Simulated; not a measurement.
# C3Mo2Ho2, PBEsol: a self-consistent calculation at fixed positions

Program: an electronic-structure code (development build), plane waves with its own PAW datasets. The cell is strained, with displaced atoms. It was generated, and needn't be a real material.

## Input

Lengths are in Å, energies in eV and positions fractional. Keys for the starting density, mixing and convergence are left out.

```yaml
crystal:
  lattice:
    - [-0.014236, 3.36383, 0.037362]
    - [5.852862, -1.706818, 0.043809]
    - [2.041252, -0.068167, -5.304621]
  atoms:
    - { symbol: C, position: [0.738354, 0.493263, 0.735773] }
    - { symbol: C, position: [0.262466, 0.50696, 0.270316] }
    - { symbol: C, position: [0.99426, 0.00698, 0.997868] }
    - { symbol: Mo, position: [0.151942, 0.305396, 0.663242] }
    - { symbol: Mo, position: [0.841535, 0.704959, 0.324441] }
    - { symbol: Ho, position: [0.388699, 0.783304, 0.833314] }
    - { symbol: Ho, position: [0.628019, 0.216286, 0.172344] }
kpoints:
  mp_grid: { grid: [6, 4, 4], shift: [0.0, 0.0, 0.5] }
magnetization:
  spin_polarized: false
scf:
  occupations: { method: methfessel_paxton, width: 0.1637 }
  lower_state_search: "off"
hamiltonian:
  pseudopotentials: { kind: paw }
  xc: pbesol
basis:
  ecutwfc: 420
```

## Result

- Free energy: -32947.5993 eV per cell, -4706.7999 eV per atom (its zero depends on the PAW datasets)
- Energy extrapolated to zero smearing: -32947.5619 eV per cell
- Valence electrons: 82
- k-points at the start of the run: 48
- Spin: not polarised

Electrons near each atom are the smooth valence density's integral over a sphere (radii in Å: C 1.06, Mo 1.40, Ho 1.40). The spheres may overlap, only waves up to 11 Å⁻¹ are summed, and the values aren't ionic charges.

| Atom | Electrons |
|---|---|
| C 1 | 3.79 |
| C 2 | 3.85 |
| C 3 | 3.84 |
| Mo 4 | 12.93 |
| Mo 5 | 12.91 |
| Ho 6 | 19.10 |
| Ho 7 | 19.11 |

Long-wave Fourier components of the smooth valence density, as the integral over the cell of the density times exp(-iG·r), in electrons:

| h k l | d, Å | Re | Im |
|---|---|---|---|
| 0 1 0 | 5.478 | -3.04 | 0.10 |
| 0 0 1 | 5.325 | 9.07 | -0.68 |
| 0 1 1 | 4.732 | -0.50 | 0.44 |
| 0 1 -1 | 3.288 | 19.1 | 1.20 |
| 1 -1 0 | 3.215 | -10.4 | 2.01 |
| 1 0 0 | 3.215 | -9.27 | 1.38 |
| 1 -1 -1 | 2.917 | 6.26 | 0.06 |
| 0 2 1 | 2.878 | -21.6 | 0.21 |
| 1 0 1 | 2.857 | 10.8 | 0.16 |
| 0 1 2 | 2.811 | -26.9 | 0.22 |
| 0 2 0 | 2.739 | -27.9 | 0.47 |
| 0 0 2 | 2.663 | -22.1 | 0.12 |
| 1 0 -1 | 2.659 | -30.8 | 1.19 |
| 1 -1 1 | 2.613 | -28.9 | 0.47 |

This state isn't known to be the ground state. Spin polarisation was switched off, and a magnetic state may lie much lower.
